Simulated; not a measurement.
# Li2AgIn, r2SCAN: a self-consistent calculation at fixed positions

Program: an electronic-structure code (development build), plane waves with its own PAW datasets. The cell is strained, with displaced atoms. It was generated, and needn't be a real material.

## Input

Lengths are in Å, energies in eV and positions fractional. Keys for the starting density, mixing and convergence are left out.

```yaml
crystal:
  lattice:
    - [-0.039049, 3.382732, 3.288614]
    - [3.304841, 0.040802, 3.208763]
    - [3.296551, 3.294591, 0.049092]
  atoms:
    - { symbol: Li, position: [0.252688, 0.293943, 0.187188] }
    - { symbol: Ag, position: [0.749493, 0.701173, 0.822776] }
    - { symbol: In, position: [0.009351, 0.014424, 0.9603] }
    - { symbol: Li, position: [0.489652, 0.554418, 0.459784] }
kpoints:
  mp_grid: { grid: [5, 5, 5], shift: [0.0, 0.0, 0.0] }
magnetization:
  spin_polarized: false
scf:
  occupations: { method: fermi_dirac, width: 0.0132 }
  lower_state_search: "off"
hamiltonian:
  pseudopotentials: { kind: paw }
  xc: r2scan
basis:
  ecutwfc: 500
```

## Result

- Free energy: -13626.9315 eV per cell, -3406.7329 eV per atom (its zero depends on the PAW datasets)
- Energy extrapolated to zero smearing: -13626.9306 eV per cell
- Valence electrons: 38
- k-points at the start of the run: 63
- Spin: not polarised

Electrons near each atom are the smooth valence density's integral over a sphere (radii in Å: Li 1.40, Ag 1.40, In 1.40). The spheres may overlap, only waves up to 11 Å⁻¹ are summed, and the values aren't ionic charges.

| Atom | Electrons |
|---|---|
| Li 1 | 2.72 |
| Ag 2 | 18.17 |
| In 3 | 11.55 |
| Li 4 | 2.73 |

Long-wave Fourier components of the smooth valence density, as the integral over the cell of the density times exp(-iG·r), in electrons:

| h k l | d, Å | Re | Im |
|---|---|---|---|
| 1 0 0 | 3.875 | 6.95 | 11.9 |
| 1 1 1 | 3.815 | 4.55 | -11.4 |
| 0 1 0 | 3.750 | 1.98 | 11.7 |
| 0 0 1 | 3.738 | 13.9 | 12.7 |
| 0 1 1 | 3.320 | -5.25 | 2.94 |
| 1 0 1 | 3.316 | -4.02 | 7.39 |
| 1 1 0 | 3.222 | -4.68 | -5.23 |
| 1 -1 0 | 2.363 | 18.6 | -1.81 |
| 2 1 1 | 2.358 | 19.1 | -1.02 |
| 1 1 2 | 2.330 | 16.6 | -2.59 |
| 1 0 -1 | 2.323 | 17.5 | 1.74 |
| 1 2 1 | 2.302 | 18.5 | 0.78 |
| 0 1 -1 | 2.267 | 14.8 | 3.00 |
| 2 0 1 | 2.026 | -0.87 | -6.14 |

This state isn't known to be the ground state.
